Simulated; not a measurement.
# Rh8Lu8, a composed functional: a self-consistent calculation at fixed positions

Program: an electronic-structure code (development build), plane waves with its own PAW datasets. The cell is a slab in vacuum. It was generated, and needn't be a real material.

## Input

Lengths are in Å, energies in eV and positions fractional. Keys for the starting density, mixing and convergence are left out.

```yaml
crystal:
  lattice:
    - [3.462819, 0.0, 0.0]
    - [0.291864, 3.304042, 0.0]
    - [0.0, 0.0, 42.54107453]
  atoms:
    - { symbol: Rh, position: [0.495652, 0.509181, 0.24003176] }
    - { symbol: Rh, position: [0.520043, 0.45065, 0.32194194] }
    - { symbol: Rh, position: [0.448469, 0.419153, 0.40040026] }
    - { symbol: Rh, position: [0.424533, 0.408598, 0.4810708] }
    - { symbol: Rh, position: [0.411713, 0.394308, 0.55856225] }
    - { symbol: Rh, position: [0.400223, 0.336894, 0.64064291] }
    - { symbol: Rh, position: [0.398108, 0.288351, 0.7187278] }
    - { symbol: Rh, position: [0.382748, 0.295224, 0.80019311] }
    - { symbol: Lu, position: [0.987719, 0.986118, 0.1998069] }
    - { symbol: Lu, position: [0.995768, 0.941889, 0.27814426] }
    - { symbol: Lu, position: [0.97605, 0.897404, 0.36114878] }
    - { symbol: Lu, position: [0.942022, 0.916841, 0.43975891] }
    - { symbol: Lu, position: [0.95501, 0.864487, 0.51849001] }
    - { symbol: Lu, position: [0.922239, 0.858266, 0.60122094] }
    - { symbol: Lu, position: [0.927461, 0.849179, 0.67974259] }
    - { symbol: Lu, position: [0.891462, 0.789516, 0.76270814] }
kpoints:
  mp_grid: { grid: [5, 5, 1], shift: [0.5, 0.5, 0.0] }
magnetization:
  spin_polarized: false
scf:
  occupations: { method: gaussian, width: 0.0866 }
  lower_state_search: "off"
hamiltonian:
  pseudopotentials: { kind: paw }
  xc: { exchange: { b88: 0.9, rpw86: 0.1 }, correlation: pbesol }
efield:
  axis: 3
  dipole_correction: true
basis:
  ecutwfc: 420
```

## Result

- Free energy: -169737.4711 eV per cell, -10608.5919 eV per atom (its zero depends on the PAW datasets)
- Energy extrapolated to zero smearing: -169737.4403 eV per cell
- Valence electrons: 336
- k-points at the start of the run: 13
- Spin: not polarised

Electrons near each atom are the smooth valence density's integral over a sphere (radii in Å: Rh 1.40, Lu 1.40). The spheres may overlap, only waves up to 11 Å⁻¹ are summed, and the values aren't ionic charges.

| Atom | Electrons |
|---|---|
| Rh 1 | 16.30 |
| Rh 2 | 16.22 |
| Rh 3 | 16.28 |
| Rh 4 | 16.29 |
| Rh 5 | 16.22 |
| Rh 6 | 16.28 |
| Rh 7 | 16.22 |
| Rh 8 | 16.03 |
| Lu 9 | 22.86 |
| Lu 10 | 23.00 |
| Lu 11 | 23.04 |
| Lu 12 | 23.00 |
| Lu 13 | 23.07 |
| Lu 14 | 22.98 |
| Lu 15 | 23.04 |
| Lu 16 | 22.97 |

Long-wave Fourier components of the smooth valence density, as the integral over the cell of the density times exp(-iG·r), in electrons:

| h k l | d, Å | Re | Im |
|---|---|---|---|
| 0 0 1 | 42.541 | -151 | -3.62 |
| 0 0 2 | 21.270 | -63.7 | -2.42 |
| 0 0 3 | 14.180 | 12.0 | 0.04 |
| 0 0 4 | 10.635 | 40.6 | 6.16 |
| 0 0 5 | 8.508 | 21.8 | -0.66 |
| 0 0 6 | 7.090 | -10.8 | -1.94 |
| 0 0 7 | 6.077 | -31.2 | -0.13 |
| 0 0 8 | 5.318 | -4.13 | -6.32 |
| 0 0 9 | 4.727 | 13.2 | 1.78 |
| 0 0 10 | 4.254 | 18.6 | 12.6 |
| 0 0 11 | 3.867 | -0.69 | 9.63 |
| 0 0 12 | 3.545 | -13.1 | -50.0 |
| 1 0 0 | 3.449 | 53.7 | 8.43 |
| 1 0 1 | 3.438 | -21.3 | -18.5 |

This state isn't known to be the ground state.
